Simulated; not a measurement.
# YB2Ru3, a composed functional: a self-consistent calculation at fixed positions

Program: an electronic-structure code (development build), plane waves with its own PAW datasets. The cell matches entry 1510826 of the Crystallography Open Database, at 1.033 times its volume per atom.

## Input

Lengths are in Å, energies in eV and positions fractional. Keys for the starting density, mixing and convergence are left out.

```yaml
crystal:
  lattice:
    - [5.539934, 0.0, 0.0]
    - [-2.769967, 4.797729, 0.0]
    - [0.0, 0.0, 3.060558]
  atoms:
    - { symbol: "Y", position: [0.0, 0.0, 0.0] }
    - { symbol: B, position: [0.3333, 0.6667, 0.0] }
    - { symbol: B, position: [0.6666, 0.3333, 0.0] }
    - { symbol: Ru, position: [0.5, 0.0, 0.5] }
    - { symbol: Ru, position: [0.5, 0.5, 0.5] }
    - { symbol: Ru, position: [0.0, 0.5, 0.5] }
kpoints:
  mp_grid: { grid: [4, 4, 6], shift: [0.0, 0.0, 0.0] }
magnetization:
  spin_polarized: false
scf:
  occupations: { method: fermi_dirac }
  lower_state_search: "off"
hamiltonian:
  pseudopotentials: { kind: paw }
  xc: { exchange: slater, correlation: none }
basis:
  ecutwfc: 420
```

## Result

- Free energy: -20870.1102 eV per cell, -3478.3517 eV per atom (its zero depends on the PAW datasets)
- Energy extrapolated to zero smearing: -20870.0366 eV per cell
- Valence electrons: 65
- k-points at the start of the run: 28
- Spin: not polarised

Electrons near each atom are the smooth valence density's integral over a sphere (radii in Å: Y 1.40, B 1.15, Ru 1.40). The spheres may overlap, only waves up to 11 Å⁻¹ are summed, and the values aren't ionic charges.

| Atom | Electrons |
|---|---|
| Y 1 | 8.94 |
| B 2 | 3.07 |
| B 3 | 3.07 |
| Ru 4 | 15.41 |
| Ru 5 | 15.41 |
| Ru 6 | 15.41 |

Long-wave Fourier components of the smooth valence density, as its integral over the cell times exp(-iG·r), in electrons:

| h k l | d, Å | Re | Im |
|---|---|---|---|
| 0 1 0 | 4.798 | -7.25 | 0.00 |
| 1 0 0 | 4.798 | -7.25 | 0.00 |
| 1 -1 0 | 4.798 | -7.25 | 0.00 |
| 0 0 1 | 3.061 | -21.2 | 0.00 |
| 1 1 0 | 2.770 | -1.97 | 0.00 |
| 1 -2 0 | 2.770 | -1.97 | 0.00 |
| 2 -1 0 | 2.770 | -1.97 | 0.00 |
| 0 1 1 | 2.580 | 11.5 | 0.00 |
| 0 1 -1 | 2.580 | 11.5 | 0.00 |
| 1 0 1 | 2.580 | 11.5 | 0.00 |
| 1 0 -1 | 2.580 | 11.5 | 0.00 |
| 1 -1 1 | 2.580 | 11.5 | 0.00 |
| 1 -1 -1 | 2.580 | 11.5 | 0.00 |
| 0 2 0 | 2.399 | 25.4 | 0.00 |

This state isn't known to be the ground state.
